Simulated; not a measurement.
# AuAgCs2Br6, r2SCAN: a self-consistent calculation at fixed positions

Program: an electronic-structure code (development build), plane waves with its own PAW datasets. The cell is a known structure type with other elements put in, at an estimated volume. It was generated, and needn't be a real material.

## Input

Lengths are in Å, energies in eV and positions fractional. Keys for the starting density, mixing and convergence are left out.

```yaml
crystal:
  lattice:
    - [0.0, 7.755158, 0.0]
    - [7.755158, 0.0, 0.0]
    - [3.877579, 3.877579, -5.784843]
  atoms:
    - { symbol: Au, position: [0.0, 0.0, 0.0] }
    - { symbol: Ag, position: [0.5, 0.5, 0.0] }
    - { symbol: Cs, position: [0.75, 0.25, 0.5] }
    - { symbol: Cs, position: [0.25, 0.75, 0.5] }
    - { symbol: Br, position: [0.285, 0.285, 0.43] }
    - { symbol: Br, position: [0.715, 0.715, 0.57] }
    - { symbol: Br, position: [0.22, 0.22, 0.0] }
    - { symbol: Br, position: [0.22, 0.78, 0.0] }
    - { symbol: Br, position: [0.78, 0.78, 0.0] }
    - { symbol: Br, position: [0.78, 0.22, 0.0] }
kpoints:
  mp_grid: { grid: [3, 3, 3], shift: [0.0, 0.0, 0.5] }
magnetization:
  spin_polarized: false
scf:
  occupations: { method: fermi_dirac }
  lower_state_search: "off"
hamiltonian:
  pseudopotentials: { kind: paw }
  xc: r2scan
basis:
  ecutwfc: 500
```

## Result

- Free energy: -48907.1827 eV per cell, -4890.7183 eV per atom (its zero depends on the PAW datasets)
- Energy extrapolated to zero smearing: -48907.1818 eV per cell
- Valence electrons: 98
- k-points at the start of the run: 6
- Spin: not polarised

Electrons near each atom are the smooth valence density's integral over a sphere (radii in Å: Au 1.40, Ag 1.40, Cs 1.40, Br 1.40). The spheres may overlap, only waves up to 11 Å⁻¹ are summed, and the values aren't ionic charges.

| Atom | Electrons |
|---|---|
| Au 1 | 18.00 |
| Ag 2 | 17.99 |
| Cs 3 | 6.67 |
| Cs 4 | 6.67 |
| Br 5 | 6.12 |
| Br 6 | 6.12 |
| Br 7 | 6.14 |
| Br 8 | 6.14 |
| Br 9 | 6.14 |
| Br 10 | 6.14 |

Long-wave Fourier components of the smooth valence density, as the integral over the cell of the density times exp(-iG·r), in electrons:

| h k l | d, Å | Re | Im |
|---|---|---|---|
| 0 1 0 | 6.442 | 1.47 | 0.00 |
| 0 1 1 | 6.442 | 1.47 | 0.00 |
| 1 0 0 | 6.442 | 1.47 | 0.00 |
| 1 0 1 | 6.442 | 1.47 | 0.00 |
| 0 0 1 | 5.785 | 32.3 | 0.00 |
| 1 1 1 | 5.484 | 32.0 | 0.00 |
| 1 -1 0 | 5.484 | 32.0 | 0.00 |
| 1 1 0 | 3.980 | 30.8 | 0.00 |
| 1 1 2 | 3.980 | 30.8 | 0.00 |
| 1 -1 1 | 3.980 | 30.8 | 0.00 |
| 1 -1 -1 | 3.980 | 30.8 | 0.00 |
| 0 2 1 | 3.878 | 30.4 | 0.00 |
| 2 0 1 | 3.878 | 30.4 | 0.00 |
| 0 1 2 | 3.453 | 6.32 | 0.00 |

This state isn't known to be the ground state.
